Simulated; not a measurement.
# Tb2Ge2S8K2, PBE: a self-consistent calculation at fixed positions

Program: an electronic-structure code (development build), plane waves with its own PAW datasets. The cell matches entry 8102887 of the Crystallography Open Database, at 1.012 times its volume per atom.

## Input

Lengths are in Å, energies in eV and positions fractional. Keys for the starting density, mixing and convergence are left out.

```yaml
crystal:
  lattice:
    - [6.496335, 0.0, 0.0]
    - [0.0, 6.671016, 0.0]
    - [-2.673938, 0.0, 8.233439]
  atoms:
    - { symbol: Tb, position: [0.22959, 0.13737, 0.55137] }
    - { symbol: Tb, position: [0.77041, 0.63737, 0.44863] }
    - { symbol: Ge, position: [0.2207, 0.6024, 0.32269] }
    - { symbol: Ge, position: [0.7793, 0.1024, 0.67731] }
    - { symbol: S, position: [0.0145, 0.872, 0.2949] }
    - { symbol: S, position: [0.9855, 0.372, 0.7051] }
    - { symbol: S, position: [0.0279, 0.8633, 0.7226] }
    - { symbol: S, position: [0.9721, 0.3633, 0.2774] }
    - { symbol: S, position: [0.5793, 0.101, 0.8377] }
    - { symbol: S, position: [0.4207, 0.601, 0.1623] }
    - { symbol: S, position: [0.5685, 0.0412, 0.4259] }
    - { symbol: S, position: [0.4315, 0.5412, 0.5741] }
    - { symbol: K, position: [0.2665, 0.117, 0.0638] }
    - { symbol: K, position: [0.7335, 0.617, 0.9362] }
kpoints:
  mp_grid: { grid: [3, 3, 3], shift: [0.0, 0.5, 0.0] }
magnetization:
  spin_polarized: false
scf:
  occupations: { method: fermi_dirac, width: 0.0814 }
  lower_state_search: "off"
hamiltonian:
  pseudopotentials: { kind: paw }
  xc: pbe
basis:
  ecutwfc: 420
```

## Result

- Free energy: -38775.5836 eV per cell, -2769.6845 eV per atom (its zero depends on the PAW datasets)
- Energy extrapolated to zero smearing: -38774.9456 eV per cell
- Valence electrons: 132
- k-points at the start of the run: 10
- Spin: not polarised

Electrons near each atom are the smooth valence density's integral over a sphere (radii in Å: Tb 1.40, Ge 1.40, S 1.32, K 1.40). The spheres may overlap, only waves up to 11 Å⁻¹ are summed, and the values aren't ionic charges.

| Atom | Electrons |
|---|---|
| Tb 1 | 16.77 |
| Tb 2 | 16.77 |
| Ge 3 | 13.49 |
| Ge 4 | 13.49 |
| S 5 | 5.39 |
| S 6 | 5.39 |
| S 7 | 5.37 |
| S 8 | 5.37 |
| S 9 | 5.38 |
| S 10 | 5.38 |
| S 11 | 5.38 |
| S 12 | 5.38 |
| K 13 | 7.81 |
| K 14 | 7.81 |

Long-wave Fourier components of the smooth valence density, as its integral over the cell times exp(-iG·r), in electrons:

| h k l | d, Å | Re | Im |
|---|---|---|---|
| 0 0 1 | 8.233 | -38.6 | 0.00 |
| 1 0 0 | 6.179 | 9.08 | 0.00 |
| 1 0 -1 | 5.892 | 10.4 | 0.00 |
| 0 1 1 | 5.183 | 19.8 | 21.6 |
| 0 1 -1 | 5.183 | -19.8 | -21.6 |
| 1 1 0 | 4.533 | -12.5 | -5.53 |
| 1 -1 0 | 4.533 | 12.5 | -5.53 |
| 1 1 -1 | 4.416 | 6.73 | -2.08 |
| 1 -1 -1 | 4.416 | -6.73 | -2.08 |
| 1 0 1 | 4.340 | -24.3 | 0.00 |
| 0 0 2 | 4.117 | 4.76 | 0.00 |
| 1 0 -2 | 4.052 | -0.88 | 0.00 |
| 1 1 1 | 3.638 | 6.88 | 2.20 |
| 1 -1 1 | 3.638 | -6.88 | 2.20 |

This state isn't known to be the ground state.
